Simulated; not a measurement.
# Ti2Ag2S2, HSE06: a self-consistent calculation at fixed positions

Program: an electronic-structure code (development build), plane waves with its own PAW datasets. The cell is a known structure type with other elements put in, at an estimated volume. It was generated, and needn't be a real material.

## Input

Lengths are in Å, energies in eV and positions fractional. Keys for the starting density, mixing and convergence are left out.

```yaml
crystal:
  lattice:
    - [4.077991, 0.0, 0.0]
    - [0.0, 4.043222, 0.0]
    - [0.0, 0.0, 6.268483]
  atoms:
    - { symbol: Ti, position: [0.25, 0.75, 0.105], spin: -1.0 }
    - { symbol: Ti, position: [0.75, 0.25, 0.895], spin: 1.0 }
    - { symbol: Ag, position: [0.25, 0.25, 0.449] }
    - { symbol: Ag, position: [0.75, 0.75, 0.551] }
    - { symbol: S, position: [0.25, 0.25, 0.873] }
    - { symbol: S, position: [0.75, 0.75, 0.127] }
kpoints:
  mp_grid: { grid: [3, 3, 2], shift: [0, 0, 0] }
magnetization:
  spin_polarized: true
scf:
  occupations: { method: gaussian, width: 0.0142 }
hamiltonian:
  pseudopotentials: { kind: paw }
  xc: hse06
basis:
  ecutwfc: 420
```

## Result

The hybrid ran on the mesh above. Its free energy and density were then corrected to a 5×5×3 mesh, by adding the change that a PBE run showed between the two meshes.

- Free energy: -21991.8294 eV per cell, -3665.3049 eV per atom (its zero depends on the PAW datasets)
- Valence electrons: 74
- k-points at the start of the run: 8
- Spin: collinear
- Total spin moment of the cell: about 0.0 μB

Electrons near each atom are the smooth valence density's integral over a sphere (radii in Å: Ti 1.40, Ag 1.40, S 1.32). The spheres may overlap, only waves up to 11 Å⁻¹ are summed, and the values aren't ionic charges. The spin moments are the program's own, from other spheres that don't overlap.

| Atom | Electrons | Spin moment, μB |
|---|---|---|
| Ti 1 | 11.69 | 0.10 |
| Ti 2 | 11.69 | -0.04 |
| Ag 3 | 18.05 | 0.00 |
| Ag 4 | 18.05 | 0.00 |
| S 5 | 6.03 | 0.00 |
| S 6 | 6.03 | 0.00 |

Long-wave Fourier components of the smooth valence density, as its integral over the cell times exp(-iG·r), in electrons:

| h k l | d, Å | Re | Im |
|---|---|---|---|
| 0 0 1 | 6.269 | -9.14 | 0.00 |
| 1 0 1 | 3.418 | -14.0 | 0.00 |
| 1 0 -1 | 3.418 | 14.0 | 0.00 |
| 0 1 1 | 3.398 | 5.63 | 0.00 |
| 0 1 -1 | 3.398 | -5.63 | 0.00 |
| 0 0 2 | 3.134 | 24.6 | 0.00 |
| 1 1 0 | 2.871 | -15.4 | 0.00 |
| 1 -1 0 | 2.871 | 15.4 | 0.00 |
| 1 1 1 | 2.610 | 28.8 | 0.00 |
| 1 1 -1 | 2.610 | 28.8 | 0.00 |
| 1 -1 1 | 2.610 | -28.8 | 0.00 |
| 1 -1 -1 | 2.610 | -28.8 | 0.00 |
| 1 0 2 | 2.485 | 4.57 | 0.00 |
| 1 0 -2 | 2.485 | -4.57 | 0.00 |

This state isn't known to be the ground state. A hybrid can settle in a wrong state on a partly filled d or f shell, so these values are doubtful.
